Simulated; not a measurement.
# Ge2V3Dy2, PBE: a self-consistent calculation at fixed positions

Program: an electronic-structure code (development build), plane waves with its own PAW datasets. The cell is disordered. It was generated, and needn't be a real material.

## Input

Lengths are in Å, energies in eV and positions fractional. Keys for the starting density, mixing and convergence are left out.

```yaml
crystal:
  lattice:
    - [6.385531, -1.11972, -0.316383]
    - [-0.408898, 4.468669, 0.462143]
    - [-0.200716, 0.265315, 5.491775]
  atoms:
    - { symbol: Ge, position: [0.812517, 0.732033, 0.816371] }
    - { symbol: Ge, position: [0.225682, 0.104855, 0.93521] }
    - { symbol: V, position: [0.936916, 0.301033, 0.665409] }
    - { symbol: V, position: [0.21634, 0.468951, 0.250737] }
    - { symbol: Dy, position: [0.907788, 0.843692, 0.308738] }
    - { symbol: Dy, position: [0.480063, 0.975622, 0.526219] }
    - { symbol: V, position: [0.627548, 0.196072, 0.013615] }
kpoints:
  mp_grid: { grid: [3, 4, 4], shift: [0.5, 0.0, 0.0] }
magnetization:
  spin_polarized: false
scf:
  occupations: { method: fermi_dirac }
  lower_state_search: "off"
hamiltonian:
  pseudopotentials: { kind: paw }
  xc: pbe
basis:
  ecutwfc: 420
```

## Result

- Free energy: -38527.9976 eV per cell, -5503.9997 eV per atom (its zero depends on the PAW datasets)
- Energy extrapolated to zero smearing: -38527.2224 eV per cell
- Valence electrons: 107
- k-points at the start of the run: 26
- Spin: not polarised

Electrons near each atom are the smooth valence density's integral over a sphere (radii in Å: Ge 1.40, V 1.40, Dy 1.40). The spheres may overlap, only waves up to 11 Å⁻¹ are summed, and the values aren't ionic charges.

| Atom | Electrons |
|---|---|
| Ge 1 | 13.17 |
| Ge 2 | 13.01 |
| V 3 | 12.16 |
| V 4 | 11.84 |
| Dy 5 | 18.05 |
| Dy 6 | 17.94 |
| V 7 | 12.00 |

Long-wave Fourier components of the smooth valence density, as its integral over the cell times exp(-iG·r), in electrons:

| h k l | d, Å | Re | Im |
|---|---|---|---|
| 1 0 0 | 6.249 | 9.14 | 8.14 |
| 0 0 1 | 5.429 | -1.18 | 0.57 |
| 0 1 0 | 4.310 | 21.9 | -1.80 |
| 1 0 -1 | 4.214 | 11.5 | 1.47 |
| 1 -1 0 | 4.066 | 0.97 | -5.33 |
| 1 0 1 | 3.991 | -7.57 | -5.12 |
| 0 1 1 | 3.620 | 3.87 | -8.85 |
| 1 -1 -1 | 3.541 | 9.48 | -7.31 |
| 1 1 0 | 3.189 | -25.9 | 10.6 |
| 0 1 -1 | 3.175 | -12.4 | -14.8 |
| 2 0 0 | 3.125 | -0.71 | 13.3 |
| 1 -1 1 | 3.027 | 18.4 | -19.7 |
| 2 -1 0 | 2.906 | 34.7 | 4.00 |
| 1 1 1 | 2.839 | 34.3 | -5.25 |

This state isn't known to be the ground state.
